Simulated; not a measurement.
# Li4Tl2Mg2, PBE: a self-consistent calculation at fixed positions

Program: an electronic-structure code (development build), plane waves with its own PAW datasets. The cell is disordered. It was generated, and needn't be a real material.

## Input

Lengths are in Å, energies in eV and positions fractional. Keys for the starting density, mixing and convergence are left out.

```yaml
crystal:
  lattice:
    - [5.57233, 0.396251, 0.299038]
    - [-1.403692, 4.476146, -0.394117]
    - [-0.107022, 0.347029, 6.200491]
  atoms:
    - { symbol: Li, position: [0.480837, 0.099173, 0.639548] }
    - { symbol: Li, position: [0.998456, 0.255878, 0.86664] }
    - { symbol: Li, position: [0.464231, 0.568575, 0.41897] }
    - { symbol: Li, position: [0.412047, 0.262436, 0.054967] }
    - { symbol: Tl, position: [0.76682, 0.079877, 0.268995] }
    - { symbol: Tl, position: [0.104235, 0.742601, 0.114155] }
    - { symbol: Mg, position: [0.677699, 0.743835, 0.88132] }
    - { symbol: Mg, position: [0.944107, 0.581291, 0.531188] }
kpoints:
  mp_grid: { grid: [4, 4, 3], shift: [0.5, 0.5, 0.5] }
magnetization:
  spin_polarized: false
scf:
  occupations: { method: fermi_dirac }
  lower_state_search: "off"
hamiltonian:
  pseudopotentials: { kind: paw }
  xc: pbe
basis:
  ecutwfc: 420
```

## Result

- Free energy: -27553.8249 eV per cell, -3444.2281 eV per atom (its zero depends on the PAW datasets)
- Energy extrapolated to zero smearing: -27553.7747 eV per cell
- Valence electrons: 58
- k-points at the start of the run: 24
- Spin: not polarised

Electrons near each atom are the smooth valence density's integral over a sphere (radii in Å: Li 1.40, Tl 1.40, Mg 1.40). The spheres may overlap, only waves up to 11 Å⁻¹ are summed, and the values aren't ionic charges.

| Atom | Electrons |
|---|---|
| Li 1 | 2.63 |
| Li 2 | 2.76 |
| Li 3 | 2.65 |
| Li 4 | 2.74 |
| Tl 5 | 11.44 |
| Tl 6 | 11.43 |
| Mg 7 | 8.99 |
| Mg 8 | 8.95 |

Long-wave Fourier components of the smooth valence density, as its integral over the cell times exp(-iG·r), in electrons:

| h k l | d, Å | Re | Im |
|---|---|---|---|
| 0 0 1 | 6.205 | 5.05 | -8.56 |
| 1 0 0 | 5.436 | 9.35 | 12.8 |
| 0 1 0 | 4.576 | -0.01 | 12.4 |
| 1 0 1 | 4.162 | -2.25 | -8.21 |
| 1 0 -1 | 4.019 | -1.10 | 1.83 |
| 1 -1 0 | 3.989 | -5.88 | -1.12 |
| 0 1 -1 | 3.712 | 7.85 | 11.9 |
| 0 1 1 | 3.655 | 3.26 | -0.94 |
| 1 -1 1 | 3.419 | 8.78 | 9.75 |
| 1 -1 -1 | 3.296 | 4.98 | -5.46 |
| 1 1 0 | 3.156 | -5.86 | 9.97 |
| 0 0 2 | 3.103 | 3.09 | -0.51 |
| 1 1 1 | 2.824 | 14.9 | -13.2 |
| 1 1 -1 | 2.803 | -8.35 | 13.1 |

This state isn't known to be the ground state.
